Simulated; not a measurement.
# Rb4Sb5, PBEsol: a self-consistent calculation at fixed positions

Program: an electronic-structure code (development build), plane waves with its own PAW datasets. The cell is a crystal's, with a point defect. It was generated, and needn't be a real material.

## Input

Lengths are in Å, energies in eV and positions fractional. Keys for the starting density, mixing and convergence are left out.

```yaml
crystal:
  lattice:
    - [-5.226867, 0.001263, 5.013661]
    - [5.161164, -0.021985, 4.943357]
    - [-0.050489, 7.78554, 4.961686]
  atoms:
    - { symbol: Rb, position: [0.696517, 0.281507, 0.042966] }
    - { symbol: Rb, position: [0.229992, 0.733468, 0.995755] }
    - { symbol: Rb, position: [0.754695, 0.22356, 0.533689] }
    - { symbol: Rb, position: [0.220708, 0.686179, 0.572091] }
    - { symbol: Sb, position: [0.281493, 0.289127, 0.869617] }
    - { symbol: Sb, position: [0.908628, 0.908437, 0.842074] }
    - { symbol: Sb, position: [0.699756, 0.718872, 0.183037] }
    - { symbol: Sb, position: [0.893174, 0.877849, 0.310715] }
    - { symbol: Sb, position: [0.181928, 0.180813, 0.678225] }
kpoints:
  mp_grid: { grid: [3, 3, 3], shift: [0.0, 0.5, 0.5] }
magnetization:
  spin_polarized: false
scf:
  occupations: { method: fermi_dirac, width: 0.083 }
  lower_state_search: "off"
hamiltonian:
  pseudopotentials: { kind: paw }
  xc: pbesol
basis:
  ecutwfc: 420
```

## Result

- Free energy: -44907.7076 eV per cell, -4989.7453 eV per atom (its zero depends on the PAW datasets)
- Energy extrapolated to zero smearing: -44907.6524 eV per cell
- Valence electrons: 111
- k-points at the start of the run: 14
- Spin: not polarised

Electrons near each atom are the smooth valence density's integral over a sphere (radii in Å: Rb 1.40, Sb 1.40). The spheres may overlap, only waves up to 11 Å⁻¹ are summed, and the values aren't ionic charges.

| Atom | Electrons |
|---|---|
| Rb 1 | 7.45 |
| Rb 2 | 7.49 |
| Rb 3 | 7.46 |
| Rb 4 | 7.48 |
| Sb 5 | 13.24 |
| Sb 6 | 13.49 |
| Sb 7 | 13.22 |
| Sb 8 | 13.13 |
| Sb 9 | 13.56 |

Long-wave Fourier components of the smooth valence density, as its integral over the cell times exp(-iG·r), in electrons:

| h k l | d, Å | Re | Im |
|---|---|---|---|
| 0 0 1 | 7.796 | 12.1 | 11.8 |
| 1 0 1 | 6.564 | 30.6 | 8.62 |
| 1 0 0 | 6.564 | 20.3 | 2.80 |
| 0 1 0 | 6.507 | 16.6 | 4.26 |
| 0 1 1 | 6.477 | 27.1 | 8.21 |
| 1 -1 0 | 5.194 | 36.2 | -0.04 |
| 1 1 1 | 4.978 | -5.63 | 4.18 |
| 1 -1 1 | 4.331 | 7.64 | 0.86 |
| 1 -1 -1 | 4.313 | 11.0 | -8.77 |
| 1 0 2 | 4.221 | -8.99 | 4.64 |
| 1 0 -1 | 4.221 | -36.5 | -5.54 |
| 0 1 -1 | 4.214 | -29.7 | -1.09 |
| 1 1 0 | 4.204 | 0.80 | 18.4 |
| 0 1 2 | 4.190 | -14.1 | 1.78 |

This state isn't known to be the ground state.
